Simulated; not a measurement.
# Yb2Ce2Cu2Te6, r2SCAN: a self-consistent calculation at fixed positions

Program: an electronic-structure code (development build), plane waves with its own PAW datasets. The cell is a known structure type with other elements put in, then strained and with its atoms displaced. It was generated, and needn't be a real material.

## Input

Lengths are in Å, energies in eV and positions fractional. Keys for the starting density, mixing and convergence are left out.

```yaml
crystal:
  lattice:
    - [4.342076, -0.010679, 0.034807]
    - [2.188806, -7.1516, 0.007974]
    - [-0.090124, -0.014675, -11.248518]
  atoms:
    - { symbol: Yb, position: [0.750748, 0.477048, 0.750977] }
    - { symbol: Yb, position: [0.234429, 0.519637, 0.255161] }
    - { symbol: Ce, position: [0.021676, 0.986564, 0.000774] }
    - { symbol: Ce, position: [0.971359, 0.010209, 0.498862] }
    - { symbol: Cu, position: [0.456733, 0.07919, 0.76001] }
    - { symbol: Cu, position: [0.532678, 0.942672, 0.250159] }
    - { symbol: Te, position: [0.055274, 0.844171, 0.745858] }
    - { symbol: Te, position: [0.910733, 0.166999, 0.253767] }
    - { symbol: Te, position: [0.346381, 0.290172, 0.941715] }
    - { symbol: Te, position: [0.634456, 0.707546, 0.438316] }
    - { symbol: Te, position: [0.633539, 0.727321, 0.061293] }
    - { symbol: Te, position: [0.353648, 0.293675, 0.560155] }
kpoints:
  mp_grid: { grid: [4, 3, 2], shift: [0.0, 0.0, 0.0] }
magnetization:
  spin_polarized: false
scf:
  occupations: { method: fermi_dirac }
  lower_state_search: standard
hamiltonian:
  pseudopotentials: { kind: paw }
  xc: r2scan
basis:
  ecutwfc: 500
```

## Result

- Free energy: -96036.5810 eV per cell, -8003.0484 eV per atom (its zero depends on the PAW datasets)
- Energy extrapolated to zero smearing: -96036.2799 eV per cell
- Valence electrons: 206
- k-points at the start of the run: 14
- Spin: not polarised

Electrons near each atom are the smooth valence density's integral over a sphere (radii in Å: Yb 1.40, Ce 1.40, Cu 1.40, Te 1.40). The spheres may overlap, only waves up to 11 Å⁻¹ are summed, and the values aren't ionic charges.

| Atom | Electrons |
|---|---|
| Yb 1 | 21.94 |
| Yb 2 | 21.95 |
| Ce 3 | 9.38 |
| Ce 4 | 9.36 |
| Cu 5 | 18.46 |
| Cu 6 | 18.45 |
| Te 7 | 14.27 |
| Te 8 | 14.30 |
| Te 9 | 14.26 |
| Te 10 | 14.23 |
| Te 11 | 14.32 |
| Te 12 | 14.26 |

Long-wave Fourier components of the smooth valence density, as its integral over the cell times exp(-iG·r), in electrons:

| h k l | d, Å | Re | Im |
|---|---|---|---|
| 0 0 1 | 11.247 | -0.15 | -0.56 |
| 0 1 0 | 7.146 | 10.6 | -2.70 |
| 0 1 1 | 6.039 | 19.8 | 0.10 |
| 0 1 -1 | 6.024 | -13.8 | 1.66 |
| 0 0 2 | 5.624 | -46.7 | 3.66 |
| 0 1 2 | 4.425 | 4.10 | 2.29 |
| 0 1 -2 | 4.414 | 0.25 | 3.26 |
| 1 1 0 | 4.160 | -24.1 | 2.64 |
| 1 0 0 | 4.148 | -24.7 | 0.12 |
| 1 1 -1 | 3.920 | -8.45 | -2.65 |
| 1 0 -1 | 3.913 | 5.21 | -2.45 |
| 1 1 1 | 3.883 | 2.40 | -0.02 |
| 1 0 1 | 3.872 | -7.56 | -1.62 |
| 0 0 3 | 3.749 | 0.64 | -0.43 |

This state isn't known to be the ground state.
